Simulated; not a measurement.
# Ru2F6, PBE: a self-consistent calculation at fixed positions

Program: an electronic-structure code (development build), plane waves with its own PAW datasets. The cell is strained, with displaced atoms. It was generated, and needn't be a real material.

## Input

Lengths are in Å, energies in eV and positions fractional. Keys for the starting density, mixing and convergence are left out.

```yaml
crystal:
  lattice:
    - [-0.146409, -2.807168, 4.082667]
    - [2.473396, -1.682916, -4.204576]
    - [3.094475, 1.708746, 4.029294]
  atoms:
    - { symbol: Ru, position: [0.972908, 0.959475, 0.938128] }
    - { symbol: Ru, position: [0.485245, 0.466202, 0.472731] }
    - { symbol: F, position: [0.425932, 0.951844, 0.747392] }
    - { symbol: F, position: [0.108284, 0.252503, 0.761144] }
    - { symbol: F, position: [0.791568, 0.622583, 0.722062] }
    - { symbol: F, position: [0.55214, 0.06459, 0.268433] }
    - { symbol: F, position: [0.890446, 0.728737, 0.264641] }
    - { symbol: F, position: [0.208032, 0.407347, 0.272776] }
kpoints:
  mp_grid: { grid: [4, 4, 4], shift: [0.5, 0.0, 0.5] }
magnetization:
  spin_polarized: false
scf:
  occupations: { method: fermi_dirac }
  lower_state_search: "off"
hamiltonian:
  pseudopotentials: { kind: paw }
  xc: pbe
basis:
  ecutwfc: 420
```

## Result

- Free energy: -16600.3501 eV per cell, -2075.0438 eV per atom (its zero depends on the PAW datasets)
- Energy extrapolated to zero smearing: -16600.2227 eV per cell
- Valence electrons: 74
- k-points at the start of the run: 32
- Spin: not polarised

Electrons near each atom are the smooth valence density's integral over a sphere (radii in Å: Ru 1.40, F 0.96). The spheres may overlap, only waves up to 11 Å⁻¹ are summed, and the values aren't ionic charges.

| Atom | Electrons |
|---|---|
| Ru 1 | 16.00 |
| Ru 2 | 15.26 |
| F 3 | 6.64 |
| F 4 | 6.78 |
| F 5 | 6.94 |
| F 6 | 6.66 |
| F 7 | 6.68 |
| F 8 | 6.70 |

Long-wave Fourier components of the smooth valence density, as its integral over the cell times exp(-iG·r), in electrons:

| h k l | d, Å | Re | Im |
|---|---|---|---|
| 0 0 1 | 4.650 | -3.75 | 2.48 |
| 0 1 0 | 4.273 | 1.05 | 0.73 |
| 1 0 0 | 4.145 | 1.20 | 0.09 |
| 1 -1 1 | 4.106 | 0.91 | 5.44 |
| 1 -1 0 | 3.799 | 21.9 | -3.63 |
| 0 1 -1 | 3.735 | 22.5 | -3.73 |
| 1 0 1 | 3.590 | 20.6 | 7.84 |
| 0 1 1 | 2.770 | 16.3 | 9.29 |
| 1 0 -1 | 2.759 | 16.8 | -3.71 |
| 1 -1 2 | 2.655 | 12.5 | 7.85 |
| 1 -2 1 | 2.577 | 6.11 | -0.87 |
| 1 1 0 | 2.526 | -6.54 | 6.00 |
| 2 -1 1 | 2.474 | 4.56 | 4.06 |
| 1 -1 -1 | 2.413 | -1.73 | -1.82 |

This state isn't known to be the ground state.
